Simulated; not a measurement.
# Ni2, PBEsol: a self-consistent calculation at fixed positions

Program: an electronic-structure code (development build), plane waves with its own PAW datasets. The cell is a known structure type with other elements put in, at an estimated volume. It was generated, and needn't be a real material.

## Input

Lengths are in Å, energies in eV and positions fractional. Keys for the starting density, mixing and convergence are left out.

```yaml
crystal:
  lattice:
    - [1.260508, 2.183264, 0.0]
    - [-1.260508, 2.183264, 0.0]
    - [0.0, 0.0, 3.983042]
  atoms:
    - { symbol: Ni, position: [0.33333, 0.33334, 0.25], spin: 1.35, spin_axis: [0.40198, 0.05772, 0.91383] }
    - { symbol: Ni, position: [0.66666, 0.66667, 0.75], spin: 1.35, spin_axis: [0.52492, -0.39681, -0.753] }
kpoints:
  mp_grid: { grid: [8, 8, 5], shift: [0.0, 0.0, 0.5] }
magnetization:
  noncollinear: true
  spin_orbit: false
scf:
  occupations: { method: fermi_dirac }
hamiltonian:
  pseudopotentials: { kind: paw }
  xc: pbesol
basis:
  ecutwfc: 420
```

## Result

The moments were held by a constraint that the input above leaves out: spin_locking {"lock_directions": true}.

- Free energy: -11609.8303 eV per cell, -5804.9151 eV per atom (its zero depends on the PAW datasets)
- Energy extrapolated to zero smearing: -11609.7293 eV per cell
- Valence electrons: 36
- k-points at the start of the run: 30
- Spin: spinor wavefunctions
- Total spin moment of the cell: about (0.1, 0.0, 0.0) μB

Electrons near each atom are the smooth valence density's integral over a sphere (radii in Å: Ni 1.38). The spheres may overlap, only waves up to 11 Å⁻¹ are summed, and the values aren't ionic charges. The spin moments are the program's own, under a smooth weight round each atom that overlaps its neighbours', so an atom can show some of a neighbour's spin and they needn't add up to the total.

| Atom | Electrons | Spin moment (x, y, z), μB |
|---|---|---|
| Ni 1 | 18.01 | 0.03, 0.01, 0.07 |
| Ni 2 | 18.01 | 0.04, -0.03, -0.06 |

Long-wave Fourier components of the smooth valence density, as its integral over the cell times exp(-iG·r), in electrons:

| h k l | d, Å | Re | Im |
|---|---|---|---|
| 0 1 0 | 2.183 | -11.2 | 0.00 |
| 1 0 0 | 2.183 | -11.2 | 0.00 |
| 1 1 0 | 2.183 | -11.2 | 0.00 |
| 0 0 2 | 1.992 | -20.8 | 0.00 |
| 0 1 1 | 1.915 | -17.4 | 0.00 |
| 0 1 -1 | 1.915 | 17.4 | 0.00 |
| 1 0 1 | 1.915 | -17.4 | 0.00 |
| 1 0 -1 | 1.915 | 17.4 | 0.00 |
| 1 1 1 | 1.915 | 17.4 | 0.00 |
| 1 1 -1 | 1.915 | -17.4 | 0.00 |
| 0 1 2 | 1.471 | 7.63 | 0.00 |
| 0 1 -2 | 1.471 | 7.63 | 0.00 |
| 1 0 2 | 1.471 | 7.63 | 0.00 |
| 1 0 -2 | 1.471 | 7.63 | 0.00 |
